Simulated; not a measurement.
# N4P2Li2, HSE06: a self-consistent calculation at fixed positions

Program: an electronic-structure code (development build), plane waves with its own PAW datasets. The cell matches entry 1540914 of the Crystallography Open Database, at 1.035 times its volume per atom.

## Input

Lengths are in Å, energies in eV and positions fractional. Keys for the starting density, mixing and convergence are left out.

```yaml
crystal:
  lattice:
    - [0.0, 4.627744, 0.0]
    - [4.627744, 0.0, 0.0]
    - [2.313872, 2.313872, -3.600031]
  atoms:
    - { symbol: "N", position: [0.375, 0.2949, 0.75] }
    - { symbol: "N", position: [0.7051, 0.125, 0.25] }
    - { symbol: "N", position: [0.875, 0.9551, 0.75] }
    - { symbol: "N", position: [0.0449, 0.625, 0.25] }
    - { symbol: P, position: [0.0, 0.0, 0.0] }
    - { symbol: P, position: [0.75, 0.25, 0.5] }
    - { symbol: Li, position: [0.5, 0.5, 0.0] }
    - { symbol: Li, position: [0.25, 0.75, 0.5] }
kpoints:
  mp_grid: { grid: [3, 3, 3], shift: [0, 0, 0] }
magnetization:
  spin_polarized: false
scf:
  occupations: { method: fermi_dirac }
hamiltonian:
  pseudopotentials: { kind: paw }
  xc: hse06
total_charge: -1
basis:
  ecutwfc: 420
```

## Result

The hybrid ran on the mesh above. Its free energy and density were then corrected to a 5×5×5 mesh, by adding the change that a PBE run showed between the two meshes.

- Free energy: -3452.1403 eV per cell, -431.5175 eV per atom (its zero depends on the PAW datasets)
- Valence electrons: 37
- k-points at the start of the run: 6
- Spin: not polarised

Electrons near each atom are the smooth valence density's integral over a sphere (radii in Å: N 1.02, P 1.39, Li 1.40). The spheres may overlap, only waves up to 11 Å⁻¹ are summed, and the values aren't ionic charges.

| Atom | Electrons |
|---|---|
| N 1 | 5.36 |
| N 2 | 5.36 |
| N 3 | 5.36 |
| N 4 | 5.36 |
| P 5 | 7.57 |
| P 6 | 7.57 |
| Li 7 | 3.32 |
| Li 8 | 3.32 |

Long-wave Fourier components of the smooth valence density, as its integral over the cell times exp(-iG·r), in electrons:

| h k l | d, Å | Re | Im |
|---|---|---|---|
| 0 1 0 | 3.893 | 3.08 | -3.08 |
| 0 1 1 | 3.893 | 3.08 | 3.08 |
| 1 0 0 | 3.893 | 3.08 | 3.08 |
| 1 0 1 | 3.893 | 3.08 | -3.08 |
| 1 1 0 | 2.421 | 5.06 | 9.99 |
| 1 1 2 | 2.421 | 5.06 | -9.99 |
| 1 -1 1 | 2.421 | 5.06 | 9.99 |
| 1 -1 -1 | 2.421 | 5.06 | -9.99 |
| 0 2 1 | 2.314 | -3.60 | 0.00 |
| 2 0 1 | 2.314 | -3.60 | 0.00 |
| 0 1 2 | 2.131 | -2.72 | 2.72 |
| 0 1 -1 | 2.131 | -2.72 | -2.72 |
| 1 0 2 | 2.131 | -2.72 | -2.72 |
| 1 0 -1 | 2.131 | -2.72 | 2.72 |

This state isn't known to be the ground state.
